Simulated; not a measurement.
# In8Eu2, a composed functional: a self-consistent calculation at fixed positions

Program: an electronic-structure code (development build), plane waves with its own PAW datasets. The cell is disordered. It was generated, and needn't be a real material.

## Input

Lengths are in Å, energies in eV and positions fractional. Keys for the starting density, mixing and convergence are left out.

```yaml
crystal:
  lattice:
    - [6.378168, -0.153564, 0.33538]
    - [0.433456, 5.749245, -0.88318]
    - [-1.067795, 0.774048, 7.642637]
  atoms:
    - { symbol: In, position: [0.129529, 0.234796, 0.337951] }
    - { symbol: In, position: [0.410031, 0.242247, 0.641426] }
    - { symbol: In, position: [0.073933, 0.777744, 0.447091] }
    - { symbol: In, position: [0.464181, 0.549853, 0.347241] }
    - { symbol: In, position: [0.972208, 0.387137, 0.67855] }
    - { symbol: In, position: [0.274232, 0.281227, 0.992856] }
    - { symbol: Eu, position: [0.776767, 0.38054, 0.052995] }
    - { symbol: Eu, position: [0.56361, 0.750873, 0.744439] }
    - { symbol: In, position: [0.068017, 0.870631, 0.822437] }
    - { symbol: In, position: [0.698831, 0.906997, 0.224722] }
kpoints:
  mp_grid: { grid: [3, 3, 3], shift: [0.0, 0.5, 0.0] }
magnetization:
  spin_polarized: false
scf:
  occupations: { method: fermi_dirac }
  lower_state_search: "off"
hamiltonian:
  pseudopotentials: { kind: paw }
  xc: { exchange: { b88: 0.41, rpbe: 0.59 }, correlation: lda }
basis:
  ecutwfc: 420
```

## Result

- Free energy: -63033.3057 eV per cell, -6303.3306 eV per atom (its zero depends on the PAW datasets)
- Energy extrapolated to zero smearing: -63032.8870 eV per cell
- Valence electrons: 138
- k-points at the start of the run: 14
- Spin: not polarised

Electrons near each atom are the smooth valence density's integral over a sphere (radii in Å: In 1.40, Eu 1.40). The spheres may overlap, only waves up to 11 Å⁻¹ are summed, and the values aren't ionic charges.

| Atom | Electrons |
|---|---|
| In 1 | 11.61 |
| In 2 | 11.60 |
| In 3 | 11.54 |
| In 4 | 11.57 |
| In 5 | 11.55 |
| In 6 | 11.55 |
| Eu 7 | 14.83 |
| Eu 8 | 14.81 |
| In 9 | 11.51 |
| In 10 | 11.48 |

Long-wave Fourier components of the smooth valence density, as its integral over the cell times exp(-iG·r), in electrons:

| h k l | d, Å | Re | Im |
|---|---|---|---|
| 0 0 1 | 7.713 | -3.93 | 5.97 |
| 1 0 0 | 6.359 | 2.46 | -5.00 |
| 0 1 0 | 5.818 | -11.0 | -7.16 |
| 1 0 -1 | 5.127 | -7.13 | 13.9 |
| 0 1 -1 | 4.779 | 5.40 | -12.4 |
| 1 0 1 | 4.712 | 4.93 | 14.0 |
| 0 1 1 | 4.521 | -5.47 | -10.2 |
| 1 1 0 | 4.375 | -8.53 | -8.81 |
| 1 -1 0 | 4.215 | 19.7 | 2.55 |
| 1 1 -1 | 3.984 | -7.66 | -1.98 |
| 0 0 2 | 3.856 | -15.3 | 3.37 |
| 1 -1 -1 | 3.722 | -14.2 | 3.65 |
| 1 -1 1 | 3.675 | 7.74 | -10.2 |
| 1 1 1 | 3.648 | 4.93 | -13.1 |

This state isn't known to be the ground state.
